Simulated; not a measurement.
# MgZnAg2, PBE with spin-orbit coupling: a self-consistent calculation at fixed positions

Program: an electronic-structure code (development build), plane waves with its own PAW datasets. The cell is a known structure type with other elements put in, at an estimated volume, with no exact symmetry. It was generated, and needn't be a real material.

## Input

Lengths are in Å, energies in eV and positions fractional. Keys for the starting density, mixing and convergence are left out.

```yaml
crystal:
  lattice:
    - [-0.01068765, 3.27563927, 3.24428031]
    - [3.32594074, -0.04431046, 3.27790312]
    - [3.28377645, 3.2670978, -0.00214618]
  atoms:
    - { symbol: Mg, position: [0.035398, 0.953389, 0.945563] }
    - { symbol: Zn, position: [0.593362, 0.475989, 0.449655] }
    - { symbol: Ag, position: [0.223488, 0.22796, 0.267947] }
    - { symbol: Ag, position: [0.752798, 0.825256, 0.706351] }
kpoints:
  mp_grid: { grid: [5, 5, 5], shift: [0.5, 0.5, 0.0] }
magnetization:
  noncollinear: true
  spin_orbit: true
scf:
  occupations: { method: fermi_dirac }
hamiltonian:
  pseudopotentials: { kind: paw_fr }
  xc: pbe
basis:
  ecutwfc: 420
```

## Result

- Free energy: -20428.6672 eV per cell, -5107.1668 eV per atom (its zero depends on the PAW datasets)
- Energy extrapolated to zero smearing: -20428.6497 eV per cell
- Valence electrons: 60
- k-points at the start of the run: 63
- Spin: spinor wavefunctions, with every site's spin moment under 0.01 μB

Electrons near each atom are the smooth valence density's integral over a sphere (radii in Å: Mg 1.40, Zn 1.40, Ag 1.40). The spheres may overlap, only waves up to 11 Å⁻¹ are summed, and the values aren't ionic charges.

| Atom | Electrons |
|---|---|
| Mg 1 | 9.09 |
| Zn 2 | 11.28 |
| Ag 3 | 18.16 |
| Ag 4 | 18.16 |

Long-wave Fourier components of the smooth valence density, as its integral over the cell times exp(-iG·r), in electrons:

| h k l | d, Å | Re | Im |
|---|---|---|---|
| 0 1 0 | 3.843 | 6.82 | -0.63 |
| 1 0 0 | 3.791 | 2.44 | 3.71 |
| 0 0 1 | 3.779 | -7.21 | -0.76 |
| 1 1 1 | 3.775 | -8.13 | 4.34 |
| 0 1 1 | 3.310 | -12.8 | 10.8 |
| 1 0 1 | 3.293 | -10.6 | -5.63 |
| 1 1 0 | 3.262 | -9.21 | -0.93 |
| 1 -1 0 | 2.353 | 30.0 | -3.19 |
| 1 2 1 | 2.334 | 29.1 | 1.16 |
| 0 1 -1 | 2.330 | 30.3 | -5.80 |
| 1 1 2 | 2.316 | 31.4 | 7.01 |
| 1 0 -1 | 2.312 | 28.7 | -9.02 |
| 2 1 1 | 2.305 | 30.4 | -2.24 |
| 0 2 1 | 2.008 | -8.31 | 2.65 |

This state isn't known to be the ground state.
